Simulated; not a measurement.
# BaYRu2O5, PBE: a self-consistent calculation at fixed positions

Program: an electronic-structure code (development build), plane waves with its own PAW datasets. The cell is a known structure type with other elements put in, at an estimated volume. It was generated, and needn't be a real material.

## Input

Lengths are in Å, energies in eV and positions fractional. Keys for the starting density, mixing and convergence are left out.

```yaml
crystal:
  lattice:
    - [3.898979, 0.0, 0.0]
    - [0.0, 3.898979, 0.0]
    - [0.0, 0.0, 7.515378]
  atoms:
    - { symbol: Ba, position: [0.0, 0.0, 0.0] }
    - { symbol: "Y", position: [0.0, 0.0, 0.5] }
    - { symbol: Ru, position: [0.5, 0.5, 0.2593] }
    - { symbol: Ru, position: [0.5, 0.5, 0.7407] }
    - { symbol: O, position: [0.5, 0.5, 0.0] }
    - { symbol: O, position: [0.0, 0.5, 0.3122] }
    - { symbol: O, position: [0.5, 0.0, 0.3122] }
    - { symbol: O, position: [0.0, 0.5, 0.6878] }
    - { symbol: O, position: [0.5, 0.0, 0.6878] }
kpoints:
  mp_grid: { grid: [5, 5, 3], shift: [0.0, 0.0, 0.5] }
magnetization:
  spin_polarized: false
scf:
  occupations: { method: fermi_dirac, width: 0.0186 }
  lower_state_search: "off"
hamiltonian:
  pseudopotentials: { kind: paw }
  xc: pbe
basis:
  ecutwfc: 420
```

## Result

- Free energy: -24395.7544 eV per cell, -2710.6394 eV per atom (its zero depends on the PAW datasets)
- Energy extrapolated to zero smearing: -24395.7505 eV per cell
- Valence electrons: 83
- k-points at the start of the run: 12
- Spin: not polarised

Electrons near each atom are the smooth valence density's integral over a sphere (radii in Å: Ba 1.40, Y 1.40, Ru 1.40, O 0.95). The spheres may overlap, only waves up to 11 Å⁻¹ are summed, and the values aren't ionic charges.

| Atom | Electrons |
|---|---|
| Ba 1 | 7.43 |
| Y 2 | 8.93 |
| Ru 3 | 15.80 |
| Ru 4 | 15.80 |
| O 5 | 5.74 |
| O 6 | 5.76 |
| O 7 | 5.76 |
| O 8 | 5.76 |
| O 9 | 5.76 |

Long-wave Fourier components of the smooth valence density, as its integral over the cell times exp(-iG·r), in electrons:

| h k l | d, Å | Re | Im |
|---|---|---|---|
| 0 0 1 | 7.515 | -6.04 | 0.00 |
| 0 1 0 | 3.899 | -16.5 | 0.00 |
| 1 0 0 | 3.899 | -16.5 | 0.00 |
| 0 0 2 | 3.758 | -20.4 | 0.00 |
| 0 1 1 | 3.461 | -5.34 | 0.00 |
| 0 1 -1 | 3.461 | -5.34 | 0.00 |
| 1 0 1 | 3.461 | -5.34 | 0.00 |
| 1 0 -1 | 3.461 | -5.34 | 0.00 |
| 1 1 0 | 2.757 | 12.7 | 0.00 |
| 1 -1 0 | 2.757 | 12.7 | 0.00 |
| 0 1 2 | 2.706 | 20.5 | 0.00 |
| 0 1 -2 | 2.706 | 20.5 | 0.00 |
| 1 0 2 | 2.706 | 20.5 | 0.00 |
| 1 0 -2 | 2.706 | 20.5 | 0.00 |

This state isn't known to be the ground state.
